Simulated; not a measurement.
# O10Pb4Ni2, PBEsol: a self-consistent calculation at fixed positions

Program: an electronic-structure code (development build), plane waves with its own PAW datasets. The cell is a known structure type with other elements put in, at an estimated volume. It was generated, and needn't be a real material.

## Input

Lengths are in Å, energies in eV and positions fractional. Keys for the starting density, mixing and convergence are left out.

```yaml
crystal:
  lattice:
    - [0.0, 5.686914, 0.0]
    - [7.056428, -2.843457, 0.0]
    - [3.061634, 0.0, -6.468171]
  atoms:
    - { symbol: O, position: [0.0894, 0.7046, 0.7757] }
    - { symbol: O, position: [0.3848, 0.2954, 0.2243] }
    - { symbol: O, position: [0.9106, 0.2954, 0.2243] }
    - { symbol: O, position: [0.6152, 0.7046, 0.7757] }
    - { symbol: Pb, position: [0.1438, 0.2876, 0.8854] }
    - { symbol: Pb, position: [0.8562, 0.7124, 0.1146] }
    - { symbol: Pb, position: [0.5203, 0.0406, 0.7308] }
    - { symbol: Pb, position: [0.4797, 0.9594, 0.2692] }
    - { symbol: Ni, position: [0.8298, 0.6596, 0.6615] }
    - { symbol: Ni, position: [0.1702, 0.3404, 0.3385] }
    - { symbol: O, position: [0.254, 0.0, 0.0] }
    - { symbol: O, position: [0.746, 0.0, 0.0] }
    - { symbol: O, position: [0.0911, 0.1822, 0.5934] }
    - { symbol: O, position: [0.9089, 0.8178, 0.4066] }
    - { symbol: O, position: [0.7039, 0.4078, 0.7013] }
    - { symbol: O, position: [0.2961, 0.5922, 0.2987] }
kpoints:
  mp_grid: { grid: [4, 3, 3], shift: [0.5, 0.0, 0.0] }
magnetization:
  spin_polarized: false
scf:
  occupations: { method: gaussian, width: 0.1836 }
  lower_state_search: "off"
hamiltonian:
  pseudopotentials: { kind: paw }
  xc: pbesol
basis:
  ecutwfc: 420
```

## Result

- Free energy: -64221.7413 eV per cell, -4013.8588 eV per atom (its zero depends on the PAW datasets)
- Energy extrapolated to zero smearing: -64221.6856 eV per cell
- Valence electrons: 152
- k-points at the start of the run: 18
- Spin: not polarised

Electrons near each atom are the smooth valence density's integral over a sphere (radii in Å: O 0.95, Pb 1.40, Ni 1.38). The spheres may overlap, only waves up to 11 Å⁻¹ are summed, and the values aren't ionic charges.

| Atom | Electrons |
|---|---|
| O 1 | 5.53 |
| O 2 | 5.53 |
| O 3 | 5.53 |
| O 4 | 5.53 |
| Pb 5 | 11.82 |
| Pb 6 | 11.82 |
| Pb 7 | 11.84 |
| Pb 8 | 11.84 |
| Ni 9 | 20.14 |
| Ni 10 | 20.14 |
| O 11 | 5.61 |
| O 12 | 5.61 |
| O 13 | 5.54 |
| O 14 | 5.54 |
| O 15 | 5.55 |
| O 16 | 5.55 |

Long-wave Fourier components of the smooth valence density, as its integral over the cell times exp(-iG·r), in electrons:

| h k l | d, Å | Re | Im |
|---|---|---|---|
| 0 0 1 | 6.468 | -0.46 | 0.00 |
| 0 1 0 | 6.378 | -0.37 | 0.00 |
| 0 1 1 | 6.004 | -0.91 | 0.00 |
| 1 0 0 | 5.194 | 14.1 | 0.00 |
| 1 -1 0 | 5.194 | 14.1 | 0.00 |
| 1 0 1 | 4.446 | -25.3 | 0.00 |
| 1 -1 -1 | 4.446 | -25.3 | 0.00 |
| 0 1 -1 | 3.801 | 24.4 | 0.00 |
| 1 0 -1 | 3.744 | 18.9 | 0.00 |
| 1 -1 1 | 3.744 | 18.9 | 0.00 |
| 0 1 2 | 3.564 | 33.4 | 0.00 |
| 1 1 1 | 3.557 | 14.2 | 0.00 |
| 1 -2 -1 | 3.557 | 14.2 | 0.00 |
| 0 2 1 | 3.519 | 35.2 | 0.00 |

This state isn't known to be the ground state.
